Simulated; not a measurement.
# AuK2Cl6, PBE: a self-consistent calculation at fixed positions

Program: an electronic-structure code (development build), plane waves with its own PAW datasets. The cell is a known structure type with other elements put in, then strained and with its atoms displaced. It was generated, and needn't be a real material.

## Input

Lengths are in Å, energies in eV and positions fractional. Keys for the starting density, mixing and convergence are left out.

```yaml
crystal:
  lattice:
    - [0.028058, 4.880169, 4.888914]
    - [4.800023, 0.113378, 4.803594]
    - [4.777699, 4.772525, 0.135702]
  atoms:
    - { symbol: Au, position: [0.978436, 0.995073, 0.010844] }
    - { symbol: K, position: [0.24531, 0.264042, 0.253146] }
    - { symbol: K, position: [0.771021, 0.739315, 0.732391] }
    - { symbol: Cl, position: [0.762823, 0.208343, 0.2325] }
    - { symbol: Cl, position: [0.20734, 0.776443, 0.256281] }
    - { symbol: Cl, position: [0.228316, 0.785763, 0.739653] }
    - { symbol: Cl, position: [0.766036, 0.240611, 0.746768] }
    - { symbol: Cl, position: [0.244877, 0.248021, 0.749886] }
    - { symbol: Cl, position: [0.760283, 0.75597, 0.226587] }
kpoints:
  mp_grid: { grid: [3, 4, 4], shift: [0.5, 0.5, 0.5] }
magnetization:
  spin_polarized: false
scf:
  occupations: { method: fermi_dirac }
  lower_state_search: "off"
hamiltonian:
  pseudopotentials: { kind: paw }
  xc: pbe
basis:
  ecutwfc: 420
```

## Result

- Free energy: -22708.9721 eV per cell, -2523.2191 eV per atom (its zero depends on the PAW datasets)
- Energy extrapolated to zero smearing: -22708.9245 eV per cell
- Valence electrons: 79
- k-points at the start of the run: 24
- Spin: not polarised

Electrons near each atom are the smooth valence density's integral over a sphere (radii in Å: Au 1.40, K 1.40, Cl 1.28). The spheres may overlap, only waves up to 11 Å⁻¹ are summed, and the values aren't ionic charges.

| Atom | Electrons |
|---|---|
| Au 1 | 18.57 |
| K 2 | 7.81 |
| K 3 | 7.81 |
| Cl 4 | 6.49 |
| Cl 5 | 6.29 |
| Cl 6 | 6.27 |
| Cl 7 | 6.29 |
| Cl 8 | 6.20 |
| Cl 9 | 6.36 |

Long-wave Fourier components of the smooth valence density, as its integral over the cell times exp(-iG·r), in electrons:

| h k l | d, Å | Re | Im |
|---|---|---|---|
| 1 1 1 | 5.619 | 19.2 | 1.81 |
| 1 0 0 | 5.575 | 21.0 | 2.24 |
| 0 1 0 | 5.444 | 19.2 | 0.47 |
| 0 0 1 | 5.410 | 15.7 | -0.95 |
| 0 1 1 | 4.775 | 12.8 | -2.15 |
| 1 1 0 | 4.774 | 11.9 | 4.50 |
| 1 0 1 | 4.766 | 12.3 | 2.16 |
| 2 1 1 | 3.454 | 15.4 | 2.44 |
| 1 2 1 | 3.394 | 16.0 | -0.35 |
| 1 1 2 | 3.374 | 15.6 | -0.20 |
| 1 -1 0 | 3.372 | 16.2 | -0.30 |
| 1 0 -1 | 3.358 | 14.9 | 3.43 |
| 0 1 -1 | 3.297 | 15.0 | 1.14 |
| 2 2 1 | 2.925 | 12.5 | 3.37 |

This state isn't known to be the ground state.
